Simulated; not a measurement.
# Al2HgS4, r2SCAN: a self-consistent calculation at fixed positions

Program: an electronic-structure code (development build), plane waves with its own PAW datasets. The cell is strained, with displaced atoms. It was generated, and needn't be a real material.

## Input

Lengths are in Å, energies in eV and positions fractional. Keys for the starting density, mixing and convergence are left out.

```yaml
crystal:
  lattice:
    - [0.000521, 5.572431, -0.001578]
    - [5.57066, 0.000521, 0.003109]
    - [2.782684, 2.787951, -5.203157]
  atoms:
    - { symbol: Al, position: [0.499451, 0.500564, 0.996034] }
    - { symbol: Hg, position: [0.99629, 0.003331, 0.997214] }
    - { symbol: Al, position: [0.750179, 0.249485, 0.497843] }
    - { symbol: S, position: [0.396468, 0.420423, 0.722445] }
    - { symbol: S, position: [0.581767, 0.12404, 0.27816] }
    - { symbol: S, position: [0.887719, 0.867012, 0.714545] }
    - { symbol: S, position: [0.141892, 0.600381, 0.27951] }
kpoints:
  mp_grid: { grid: [4, 4, 4], shift: [0.0, 0.0, 0.0] }
magnetization:
  spin_polarized: false
scf:
  occupations: { method: gaussian, width: 0.0688 }
  lower_state_search: "off"
hamiltonian:
  pseudopotentials: { kind: paw }
  xc: r2scan
basis:
  ecutwfc: 500
```

## Result

- Free energy: -18538.4881 eV per cell, -2648.3554 eV per atom (its zero depends on the PAW datasets)
- Energy extrapolated to zero smearing: -18538.4881 eV per cell
- Valence electrons: 50
- k-points at the start of the run: 36
- Spin: not polarised

Electrons near each atom are the smooth valence density's integral over a sphere (radii in Å: Al 1.40, Hg 1.40, S 1.32). The spheres may overlap, only waves up to 11 Å⁻¹ are summed, and the values aren't ionic charges.

| Atom | Electrons |
|---|---|
| Al 1 | 2.22 |
| Hg 2 | 18.57 |
| Al 3 | 2.15 |
| S 4 | 5.38 |
| S 5 | 5.39 |
| S 6 | 5.37 |
| S 7 | 5.37 |

Long-wave Fourier components of the smooth valence density, as the integral over the cell of the density times exp(-iG·r), in electrons:

| h k l | d, Å | Re | Im |
|---|---|---|---|
| 0 0 1 | 5.204 | 13.3 | 0.27 |
| 1 0 1 | 4.914 | 13.6 | 0.16 |
| 0 1 0 | 4.914 | 13.6 | -1.10 |
| 1 0 0 | 4.912 | 13.7 | 0.71 |
| 0 1 1 | 4.909 | 13.4 | 0.53 |
| 1 1 1 | 3.940 | 15.0 | 0.38 |
| 1 -1 0 | 3.939 | 15.0 | 0.74 |
| 1 -1 1 | 3.143 | 13.8 | 11.9 |
| 1 1 0 | 3.142 | 14.3 | 11.2 |
| 1 1 2 | 3.141 | 13.8 | -10.6 |
| 1 -1 -1 | 3.139 | 13.9 | -10.7 |
| 0 1 -1 | 2.946 | 12.9 | -0.07 |
| 1 0 2 | 2.946 | 13.2 | 1.25 |
| 1 0 -1 | 2.944 | 12.8 | -0.65 |

This state isn't known to be the ground state.
